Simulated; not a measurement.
# Se2Lu2F2, PBE: a self-consistent calculation at fixed positions

Program: an electronic-structure code (development build), plane waves with its own PAW datasets. The cell is a known structure type with other elements put in, at an estimated volume. It was generated, and needn't be a real material.

## Input

Lengths are in Å, energies in eV and positions fractional. Keys for the starting density, mixing and convergence are left out.

```yaml
crystal:
  lattice:
    - [4.073083, 0.0, 0.0]
    - [-2.036541, 3.527399, 0.0]
    - [-2.036541, 1.1758, 8.413089]
  atoms:
    - { symbol: Se, position: [0.3911, 0.6089, 0.1733] }
    - { symbol: Se, position: [0.6089, 0.3911, 0.8267] }
    - { symbol: Lu, position: [0.5, 0.5, 0.5] }
    - { symbol: F, position: [0.1673, 0.8327, 0.5019] }
    - { symbol: F, position: [0.8327, 0.1673, 0.4981] }
    - { symbol: Lu, position: [0.0, 0.0, 0.0] }
kpoints:
  mp_grid: { grid: [5, 5, 2], shift: [0.5, 0.5, 0.0] }
magnetization:
  spin_polarized: false
scf:
  occupations: { method: fermi_dirac }
  lower_state_search: "off"
hamiltonian:
  pseudopotentials: { kind: paw }
  xc: pbe
basis:
  ecutwfc: 420
```

## Result

- Free energy: -42030.5273 eV per cell, -7005.0879 eV per atom (its zero depends on the PAW datasets)
- Energy extrapolated to zero smearing: -42030.5273 eV per cell
- Valence electrons: 96
- k-points at the start of the run: 18
- Spin: not polarised

Electrons near each atom are the smooth valence density's integral over a sphere (radii in Å: Se 1.40, Lu 1.40, F 0.96). The spheres may overlap, only waves up to 11 Å⁻¹ are summed, and the values aren't ionic charges.

| Atom | Electrons |
|---|---|
| Se 1 | 15.23 |
| Se 2 | 15.23 |
| Lu 3 | 22.75 |
| F 4 | 6.73 |
| F 5 | 6.73 |
| Lu 6 | 22.85 |

Long-wave Fourier components of the smooth valence density, as its integral over the cell times exp(-iG·r), in electrons:

| h k l | d, Å | Re | Im |
|---|---|---|---|
| 0 0 1 | 8.413 | 0.48 | 0.00 |
| 0 0 2 | 4.207 | 37.6 | 0.00 |
| 0 1 0 | 3.493 | -12.7 | 0.00 |
| 1 -1 -1 | 3.493 | -12.7 | 0.00 |
| 1 0 0 | 3.493 | -12.7 | 0.00 |
| 0 1 1 | 3.397 | 35.4 | 0.00 |
| 1 -1 0 | 3.397 | 35.4 | 0.00 |
| 1 0 -1 | 3.397 | 35.4 | 0.00 |
| 0 1 -1 | 3.079 | 8.92 | 0.00 |
| 1 -1 -2 | 3.079 | 8.92 | 0.00 |
| 1 0 1 | 3.079 | 8.92 | 0.00 |
| 0 1 2 | 2.891 | 26.1 | 0.00 |
| 1 0 -2 | 2.891 | 26.1 | 0.00 |
| 1 -1 1 | 2.891 | 26.1 | 0.00 |

This state isn't known to be the ground state.
